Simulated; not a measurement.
# Fe2N2, PBEsol +U: a self-consistent calculation at fixed positions

Program: an electronic-structure code (development build), plane waves with its own PAW datasets. The cell is a known structure type with other elements put in, at an estimated volume. It was generated, and needn't be a real material.

## Input

Lengths are in Å, energies in eV and positions fractional. Keys for the starting density, mixing and convergence are left out.

```yaml
crystal:
  lattice:
    - [2.11784713, 2.11784713, 0.0]
    - [-2.11784713, 2.11784713, 0.0]
    - [0.0, 0.0, 4.23569426]
  atoms:
    - { symbol: Fe, position: [0.0, 0.0, 0.0], spin: 5.0 }
    - { symbol: Fe, position: [0.5, 0.5, 0.5], spin: 5.0 }
    - { symbol: "N", position: [0.0, 0.0, 0.5] }
    - { symbol: "N", position: [0.5, 0.5, 0.0] }
kpoints:
  mp_grid: { grid: [6, 6, 4], shift: [0.0, 0.0, 0.0] }
magnetization:
  spin_polarized: true
scf:
  occupations: { method: gaussian, width: 0.0877 }
  lower_state_search: full
hamiltonian:
  pseudopotentials: { kind: paw }
  xc: pbesol
  hubbard:
    projectors: all-electron-ortho-atomic
    sites: [{ species: Fe, l: d, u_eff: 2.43 }]
basis:
  ecutwfc: 420
```

## Result

- Free energy: -9650.5431 eV per cell, -2412.6358 eV per atom (its zero depends on the PAW datasets)
- Energy extrapolated to zero smearing: -9650.5391 eV per cell
- Valence electrons: 42
- k-points at the start of the run: 76 (the crystal's symmetry wasn't imposed)
- Spin: collinear
- Total spin moment of the cell: about 0.0 μB

Electrons near each atom are the smooth valence density's integral over a sphere (radii in Å: Fe 1.40, N 1.02). The spheres may overlap, only waves up to 11 Å⁻¹ are summed, and the values aren't ionic charges. The spin moments are the program's own, from other spheres that don't overlap.

| Atom | Electrons | Spin moment, μB |
|---|---|---|
| Fe 1 | 15.84 | -2.89 |
| Fe 2 | 15.84 | 2.89 |
| N 3 | 4.84 | 0.03 |
| N 4 | 4.84 | -0.03 |

Long-wave Fourier components of the smooth valence density, as its integral over the cell times exp(-iG·r), in electrons:

| h k l | d, Å | Re | Im |
|---|---|---|---|
| 0 1 1 | 2.446 | 14.3 | 0.00 |
| 0 1 -1 | 2.446 | 14.3 | 0.00 |
| 1 0 1 | 2.446 | 14.3 | 0.00 |
| 1 0 -1 | 2.446 | 14.4 | 0.00 |
| 0 0 2 | 2.118 | 22.1 | 0.00 |
| 1 1 0 | 2.118 | 22.1 | 0.00 |
| 1 -1 0 | 2.118 | 22.1 | 0.00 |
| 1 1 1 | 1.894 | -0.03 | 0.00 |
| 1 1 -1 | 1.894 | -0.18 | 0.00 |
| 1 -1 1 | 1.894 | 0.03 | 0.00 |
| 1 -1 -1 | 1.894 | 0.18 | 0.00 |
| 0 1 2 | 1.729 | 0.10 | 0.00 |
| 0 1 -2 | 1.729 | -0.10 | 0.00 |
| 0 2 0 | 1.498 | 13.9 | 0.00 |

This state isn't known to be the ground state.
